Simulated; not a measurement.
# Tl2Cl2, PBE: a self-consistent calculation at fixed positions

Program: an electronic-structure code (development build), plane waves with its own PAW datasets. The cell is strained, with displaced atoms. It was generated, and needn't be a real material.

## Input

Lengths are in Å, energies in eV and positions fractional. Keys for the starting density, mixing and convergence are left out.

```yaml
crystal:
  lattice:
    - [8.295044, 0.122721, 0.129601]
    - [0.061361, 3.874675, 0.036163]
    - [0.0648, 0.036163, 4.032395]
  atoms:
    - { symbol: Tl, position: [0.000609, 0.99968, 0.033866] }
    - { symbol: Tl, position: [0.5028, 0.975987, 0.969353] }
    - { symbol: Cl, position: [0.237176, 0.526112, 0.506389] }
    - { symbol: Cl, position: [0.75442, 0.496515, 0.468668] }
kpoints:
  mp_grid: { grid: [2, 5, 5], shift: [0.5, 0.0, 0.5] }
magnetization:
  spin_polarized: false
scf:
  occupations: { method: fermi_dirac, width: 0.0191 }
  lower_state_search: "off"
hamiltonian:
  pseudopotentials: { kind: paw }
  xc: pbe
basis:
  ecutwfc: 420
```

## Result

- Free energy: -25051.1288 eV per cell, -6262.7822 eV per atom (its zero depends on the PAW datasets)
- Energy extrapolated to zero smearing: -25051.1288 eV per cell
- Valence electrons: 40
- k-points at the start of the run: 25
- Spin: not polarised

Electrons near each atom are the smooth valence density's integral over a sphere (radii in Å: Tl 1.40, Cl 1.28). The spheres may overlap, only waves up to 11 Å⁻¹ are summed, and the values aren't ionic charges.

| Atom | Electrons |
|---|---|
| Tl 1 | 11.09 |
| Tl 2 | 11.08 |
| Cl 3 | 6.14 |
| Cl 4 | 6.14 |

Long-wave Fourier components of the smooth valence density, as its integral over the cell times exp(-iG·r), in electrons:

| h k l | d, Å | Re | Im |
|---|---|---|---|
| 1 0 0 | 8.289 | 0.73 | 0.17 |
| 2 0 0 | 4.144 | 8.01 | -0.91 |
| 0 0 1 | 4.030 | 7.60 | -0.93 |
| 0 1 0 | 3.873 | 7.69 | 1.97 |
| 1 0 1 | 3.670 | 0.54 | -3.13 |
| 1 0 -1 | 3.581 | -1.49 | 3.44 |
| 1 1 0 | 3.550 | 0.43 | -1.10 |
| 1 -1 0 | 3.469 | -1.12 | 1.15 |
| 2 0 1 | 2.936 | 20.1 | 0.49 |
| 2 1 0 | 2.873 | 19.8 | 0.60 |
| 2 0 -1 | 2.845 | 19.1 | -0.31 |
| 0 1 1 | 2.817 | 18.7 | 0.87 |
| 2 -1 0 | 2.788 | 18.8 | -0.47 |
| 0 1 -1 | 2.768 | 18.6 | 0.14 |

This state isn't known to be the ground state.
